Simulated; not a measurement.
# CrF6Mg, PBE with spin-orbit coupling: a self-consistent calculation at fixed positions

Program: an electronic-structure code (development build), plane waves with its own PAW datasets. The cell is strained, with displaced atoms. It was generated, and needn't be a real material.

## Input

Lengths are in Å, energies in eV and positions fractional. Keys for the starting density, mixing and convergence are left out.

```yaml
crystal:
  lattice:
    - [5.181417, 0.003024, -0.015345]
    - [-2.58809, 4.481855, -0.003799]
    - [-0.014951, -3.000307, 4.443561]
  atoms:
    - { symbol: Cr, position: [0.007807, 0.004439, 0.008965], spin: 3, spin_axis: [-0.00279, -0.55959, 0.82877] }
    - { symbol: F, position: [0.255316, 0.910104, 0.762476] }
    - { symbol: F, position: [0.86156, 0.141031, 0.80376] }
    - { symbol: F, position: [0.631331, 0.488301, 0.747034] }
    - { symbol: F, position: [0.75862, 0.092058, 0.249439] }
    - { symbol: F, position: [0.15099, 0.907996, 0.228013] }
    - { symbol: F, position: [0.33373, 0.447962, 0.239596] }
    - { symbol: Mg, position: [0.530082, 0.038882, 0.505514] }
kpoints:
  mp_grid: { grid: [4, 5, 4], shift: [0.0, 0.0, 0.0] }
magnetization:
  noncollinear: true
  spin_orbit: true
scf:
  occupations: { method: fermi_dirac }
hamiltonian:
  pseudopotentials: { kind: paw_fr }
  xc: pbe
basis:
  ecutwfc: 420
```

## Result

- Free energy: -10157.6863 eV per cell, -1269.7108 eV per atom (its zero depends on the PAW datasets)
- Energy extrapolated to zero smearing: -10157.6024 eV per cell
- Valence electrons: 66
- k-points at the start of the run: 80
- Spin: spinor wavefunctions
- Total spin moment of the cell: about (1.4, -1.3, 0.6) μB

Electrons near each atom are the smooth valence density's integral over a sphere (radii in Å: Cr 1.40, F 0.96, Mg 1.40). The spheres may overlap, only waves up to 11 Å⁻¹ are summed, and the values aren't ionic charges. The spin moments are the program's own, under a smooth weight round each atom that overlaps its neighbours', so an atom can show some of a neighbour's spin and they needn't add up to the total.

| Atom | Electrons | Spin moment (x, y, z), μB |
|---|---|---|
| Cr 1 | 14.90 | 1.27, -1.13, 0.53 |
| F 2 | 6.70 | 0.08, -0.07, 0.03 |
| F 3 | 6.72 | 0.08, -0.07, 0.03 |
| F 4 | 6.74 | 0.05, -0.04, 0.02 |
| F 5 | 6.75 | 0.09, -0.08, 0.04 |
| F 6 | 6.75 | 0.13, -0.12, 0.06 |
| F 7 | 6.73 | 0.15, -0.13, 0.06 |
| Mg 8 | 10.06 | 0.00, 0.00, 0.00 |

Long-wave Fourier components of the smooth valence density, as its integral over the cell times exp(-iG·r), in electrons:

| h k l | d, Å | Re | Im |
|---|---|---|---|
| 0 0 1 | 4.436 | 6.70 | -0.53 |
| 0 1 -1 | 4.255 | 5.58 | 2.76 |
| 1 -1 0 | 4.253 | 3.91 | -1.34 |
| 1 0 0 | 4.243 | 3.38 | -0.09 |
| 1 0 -1 | 3.734 | 26.1 | 0.31 |
| 1 -1 1 | 3.714 | 24.7 | -1.93 |
| 0 1 0 | 3.709 | 24.7 | -6.02 |
| 0 1 -2 | 2.678 | 7.13 | -0.28 |
| 1 -1 -1 | 2.675 | 8.56 | 3.93 |
| 1 0 1 | 2.663 | 10.5 | -3.68 |
| 2 -1 0 | 2.591 | -0.26 | -1.36 |
| 1 1 -1 | 2.590 | 1.92 | -5.41 |
| 1 -2 1 | 2.588 | 3.88 | 1.26 |
| 1 0 -2 | 2.297 | 4.51 | 1.03 |

This state isn't known to be the ground state.
